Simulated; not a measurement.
# O4Bi2K2, r2SCAN: a self-consistent calculation at fixed positions

Program: an electronic-structure code (development build), plane waves with its own PAW datasets. The cell is strained, with displaced atoms. It was generated, and needn't be a real material.

## Input

Lengths are in Å, energies in eV and positions fractional. Keys for the starting density, mixing and convergence are left out.

```yaml
crystal:
  lattice:
    - [3.848034, 3.893392, 0.006034]
    - [3.861503, -3.906738, 0.014642]
    - [3.353072, -0.000488, -4.835778]
  atoms:
    - { symbol: O, position: [0.52488, 0.910638, 0.732552] }
    - { symbol: O, position: [0.077329, 0.469949, 0.785216] }
    - { symbol: O, position: [0.452179, 0.09482, 0.286591] }
    - { symbol: O, position: [0.897003, 0.546222, 0.223643] }
    - { symbol: Bi, position: [0.13417, 0.841859, 0.742818] }
    - { symbol: Bi, position: [0.856189, 0.151498, 0.24674] }
    - { symbol: K, position: [0.60851, 0.352928, 0.763151] }
    - { symbol: K, position: [0.377243, 0.609444, 0.25528] }
kpoints:
  mp_grid: { grid: [4, 4, 4], shift: [0.5, 0.5, 0.0] }
magnetization:
  spin_polarized: false
scf:
  occupations: { method: fermi_dirac }
  lower_state_search: "off"
hamiltonian:
  pseudopotentials: { kind: paw }
  xc: r2scan
basis:
  ecutwfc: 500
```

## Result

- Free energy: -30181.7912 eV per cell, -3772.7239 eV per atom (its zero depends on the PAW datasets)
- Energy extrapolated to zero smearing: -30181.7912 eV per cell
- Valence electrons: 72
- k-points at the start of the run: 32
- Spin: not polarised

Electrons near each atom are the smooth valence density's integral over a sphere (radii in Å: O 0.95, Bi 1.40, K 1.40). The spheres may overlap, only waves up to 11 Å⁻¹ are summed, and the values aren't ionic charges.

| Atom | Electrons |
|---|---|
| O 1 | 5.64 |
| O 2 | 5.74 |
| O 3 | 5.66 |
| O 4 | 5.65 |
| Bi 5 | 12.96 |
| Bi 6 | 12.79 |
| K 7 | 7.93 |
| K 8 | 7.91 |

Long-wave Fourier components of the smooth valence density, as the integral over the cell of the density times exp(-iG·r), in electrons:

| h k l | d, Å | Re | Im |
|---|---|---|---|
| 0 1 0 | 4.933 | 1.69 | -0.47 |
| 1 0 0 | 4.913 | 2.59 | -0.04 |
| 0 0 1 | 4.845 | 0.32 | 0.03 |
| 0 1 1 | 4.618 | -15.5 | 0.21 |
| 1 0 1 | 4.613 | 14.0 | 1.53 |
| 1 -1 0 | 3.900 | -19.0 | -1.70 |
| 1 1 1 | 3.833 | -2.79 | -0.28 |
| 1 1 0 | 3.174 | 8.96 | 1.78 |
| 1 -1 1 | 3.041 | 12.3 | -1.63 |
| 1 -1 -1 | 3.035 | -12.7 | 2.46 |
| 0 1 -1 | 2.881 | 5.03 | -1.17 |
| 1 0 -1 | 2.874 | -5.18 | 0.74 |
| 1 1 2 | 2.862 | -11.1 | -2.80 |
| 0 2 1 | 2.738 | -33.0 | -1.51 |

This state isn't known to be the ground state.
